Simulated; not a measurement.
# Mn3ZnN, PBE: a self-consistent calculation at fixed positions

Program: an electronic-structure code (development build), plane waves with its own PAW datasets. The cell matches entry 1009051 of the Crystallography Open Database, at 1.024 times its volume per atom.

## Input

Lengths are in Å, energies in eV and positions fractional. Keys for the starting density, mixing and convergence are left out.

```yaml
crystal:
  lattice:
    - [3.932863, 0.0, 0.0]
    - [0.0, 3.932863, 0.0]
    - [0.0, 0.0, 3.932863]
  atoms:
    - { symbol: Mn, position: [0.0, 0.5, 0.5] }
    - { symbol: Mn, position: [0.5, 0.0, 0.5] }
    - { symbol: Mn, position: [0.5, 0.5, 0.0] }
    - { symbol: Zn, position: [0.0, 0.0, 0.0] }
    - { symbol: "N", position: [0.5, 0.5, 0.5] }
kpoints:
  mp_grid: { grid: [5, 5, 5], shift: [0.5, 0.5, 0.5] }
magnetization:
  spin_polarized: false
scf:
  occupations: { method: fermi_dirac }
  lower_state_search: "off"
hamiltonian:
  pseudopotentials: { kind: paw }
  xc: pbe
basis:
  ecutwfc: 420
```

## Result

- Free energy: -15399.5417 eV per cell, -3079.9083 eV per atom (its zero depends on the PAW datasets)
- Energy extrapolated to zero smearing: -15399.3823 eV per cell
- Valence electrons: 62
- k-points at the start of the run: 10
- Spin: not polarised

Electrons near each atom are the smooth valence density's integral over a sphere (radii in Å: Mn 1.40, Zn 1.40, N 1.02). The spheres may overlap, only waves up to 11 Å⁻¹ are summed, and the values aren't ionic charges.

| Atom | Electrons |
|---|---|
| Mn 1 | 14.83 |
| Mn 2 | 14.83 |
| Mn 3 | 14.83 |
| Zn 4 | 11.33 |
| N 5 | 5.12 |

Long-wave Fourier components of the smooth valence density, as its integral over the cell times exp(-iG·r), in electrons:

| h k l | d, Å | Re | Im |
|---|---|---|---|
| 0 0 1 | 3.933 | -6.22 | 0.00 |
| 0 1 0 | 3.933 | -6.22 | 0.00 |
| 1 0 0 | 3.933 | -6.22 | 0.00 |
| 0 1 1 | 2.781 | 1.25 | 0.00 |
| 0 1 -1 | 2.781 | 1.25 | 0.00 |
| 1 0 1 | 2.781 | 1.25 | 0.00 |
| 1 0 -1 | 2.781 | 1.25 | 0.00 |
| 1 1 0 | 2.781 | 1.25 | 0.00 |
| 1 -1 0 | 2.781 | 1.25 | 0.00 |
| 1 1 1 | 2.271 | 29.8 | 0.00 |
| 1 1 -1 | 2.271 | 29.8 | 0.00 |
| 1 -1 1 | 2.271 | 29.8 | 0.00 |
| 1 -1 -1 | 2.271 | 29.8 | 0.00 |
| 0 0 2 | 1.966 | 30.3 | 0.00 |

This state isn't known to be the ground state.
